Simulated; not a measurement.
# Te4OsFeTm2, PBE: a self-consistent calculation at fixed positions

Program: an electronic-structure code (development build), plane waves with its own PAW datasets. The cell is a crystal's, with a point defect. It was generated, and needn't be a real material.

## Input

Lengths are in Å, energies in eV and positions fractional. Keys for the starting density, mixing and convergence are left out.

```yaml
crystal:
  lattice:
    - [-0.028709, 6.514755, -0.0034]
    - [6.476579, -0.028709, -0.061126]
    - [3.280187, 3.246152, -6.134011]
  atoms:
    - { symbol: Te, position: [0.37302, 0.310998, 0.759446] }
    - { symbol: Te, position: [0.666841, 0.111512, 0.285864] }
    - { symbol: Te, position: [0.919864, 0.833845, 0.74487] }
    - { symbol: Te, position: [0.168113, 0.636136, 0.188536] }
    - { symbol: Os, position: [0.966581, 0.098795, 0.949118] }
    - { symbol: Fe, position: [0.77523, 0.2111, 0.495851] }
    - { symbol: Tm, position: [0.548662, 0.509919, 0.022301] }
    - { symbol: Tm, position: [0.255334, 0.753379, 0.45092] }
kpoints:
  mp_grid: { grid: [3, 3, 3], shift: [0.0, 0.0, 0.0] }
magnetization:
  spin_polarized: false
scf:
  occupations: { method: fermi_dirac }
  lower_state_search: "off"
hamiltonian:
  pseudopotentials: { kind: paw }
  xc: pbe
basis:
  ecutwfc: 420
```

## Result

- Free energy: -69604.3301 eV per cell, -8700.5413 eV per atom (its zero depends on the PAW datasets)
- Energy extrapolated to zero smearing: -69603.8259 eV per cell
- Valence electrons: 142
- k-points at the start of the run: 14
- Spin: not polarised

Electrons near each atom are the smooth valence density's integral over a sphere (radii in Å: Te 1.40, Os 1.40, Fe 1.40, Tm 1.40). The spheres may overlap, only waves up to 11 Å⁻¹ are summed, and the values aren't ionic charges.

| Atom | Electrons |
|---|---|
| Te 1 | 14.21 |
| Te 2 | 14.40 |
| Te 3 | 14.38 |
| Te 4 | 14.31 |
| Os 5 | 14.66 |
| Fe 6 | 15.37 |
| Tm 7 | 21.14 |
| Tm 8 | 21.02 |

Long-wave Fourier components of the smooth valence density, as its integral over the cell times exp(-iG·r), in electrons:

| h k l | d, Å | Re | Im |
|---|---|---|---|
| 0 0 1 | 6.101 | 1.83 | -3.76 |
| 0 1 1 | 5.765 | -9.36 | -0.77 |
| 1 0 1 | 5.750 | -7.19 | 15.6 |
| 1 0 0 | 5.744 | -1.95 | -0.28 |
| 0 1 0 | 5.676 | -2.08 | 0.27 |
| 1 -1 0 | 4.613 | -6.59 | 5.83 |
| 1 1 1 | 4.572 | -3.13 | -25.5 |
| 1 -1 -1 | 3.702 | 37.9 | -47.0 |
| 1 1 2 | 3.684 | 53.6 | -37.6 |
| 1 -1 1 | 3.658 | 62.9 | 43.2 |
| 1 1 0 | 3.635 | 57.3 | 31.5 |
| 0 1 2 | 3.474 | -4.99 | 16.7 |
| 1 0 2 | 3.452 | -6.94 | 8.51 |
| 1 0 -1 | 3.448 | -3.40 | -2.67 |

This state isn't known to be the ground state.
